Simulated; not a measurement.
# I6Zn4As2, r2SCAN: a self-consistent calculation at fixed positions

Program: an electronic-structure code (development build), plane waves with its own PAW datasets. The cell is a known structure type with other elements put in, then strained and with its atoms displaced. It was generated, and needn't be a real material.

## Input

Lengths are in Å, energies in eV and positions fractional. Keys for the starting density, mixing and convergence are left out.

```yaml
crystal:
  lattice:
    - [5.06864, 6.327868, -0.029099]
    - [5.21282, -6.443073, 0.037553]
    - [-0.004887, 0.030783, -5.648023]
  atoms:
    - { symbol: I, position: [0.621421, 0.812622, 0.745742] }
    - { symbol: I, position: [0.402252, 0.165024, 0.250774] }
    - { symbol: I, position: [0.79924, 0.595843, 0.274403] }
    - { symbol: I, position: [0.173189, 0.451487, 0.753166] }
    - { symbol: I, position: [0.100561, 0.869066, 0.724103] }
    - { symbol: I, position: [0.871239, 0.159772, 0.207504] }
    - { symbol: Zn, position: [0.817752, 0.823843, 0.00752] }
    - { symbol: Zn, position: [0.163118, 0.16652, 0.465855] }
    - { symbol: Zn, position: [0.158254, 0.12615, 0.048241] }
    - { symbol: Zn, position: [0.861375, 0.827714, 0.46661] }
    - { symbol: As, position: [0.70543, 0.305642, 0.74634] }
    - { symbol: As, position: [0.346859, 0.66477, 0.221938] }
kpoints:
  mp_grid: { grid: [3, 3, 3], shift: [0.5, 0.0, 0.5] }
magnetization:
  spin_polarized: false
scf:
  occupations: { method: fermi_dirac }
  lower_state_search: "off"
hamiltonian:
  pseudopotentials: { kind: paw }
  xc: r2scan
basis:
  ecutwfc: 500
```

## Result

- Free energy: -68191.5363 eV per cell, -5682.6280 eV per atom (its zero depends on the PAW datasets)
- Energy extrapolated to zero smearing: -68191.3259 eV per cell
- Valence electrons: 180
- k-points at the start of the run: 14
- Spin: not polarised

Electrons near each atom are the smooth valence density's integral over a sphere (radii in Å: I 1.40, Zn 1.40, As 1.40). The spheres may overlap, only waves up to 11 Å⁻¹ are summed, and the values aren't ionic charges.

| Atom | Electrons |
|---|---|
| I 1 | 15.35 |
| I 2 | 15.29 |
| I 3 | 15.34 |
| I 4 | 15.00 |
| I 5 | 15.19 |
| I 6 | 15.07 |
| Zn 7 | 11.81 |
| Zn 8 | 11.49 |
| Zn 9 | 11.54 |
| Zn 10 | 11.95 |
| As 11 | 13.62 |
| As 12 | 13.60 |

Long-wave Fourier components of the smooth valence density, as its integral over the cell times exp(-iG·r), in electrons:

| h k l | d, Å | Re | Im |
|---|---|---|---|
| 0 1 0 | 8.096 | 16.7 | 4.52 |
| 1 0 0 | 7.920 | 23.0 | 6.68 |
| 1 -1 0 | 6.384 | 32.6 | -0.19 |
| 0 0 1 | 5.648 | 1.08 | -7.34 |
| 1 1 0 | 5.140 | -10.8 | -1.97 |
| 0 1 -1 | 4.649 | 14.3 | 1.99 |
| 0 1 1 | 4.615 | -9.62 | -5.79 |
| 1 0 1 | 4.610 | -2.88 | 5.67 |
| 1 0 -1 | 4.587 | -2.63 | -3.02 |
| 1 -1 1 | 4.253 | -10.5 | -0.64 |
| 1 -1 -1 | 4.208 | 5.49 | 19.7 |
| 0 2 0 | 4.048 | -36.9 | -10.4 |
| 1 -2 0 | 3.964 | 33.4 | -26.7 |
| 2 0 0 | 3.960 | -39.3 | 1.03 |

This state isn't known to be the ground state.
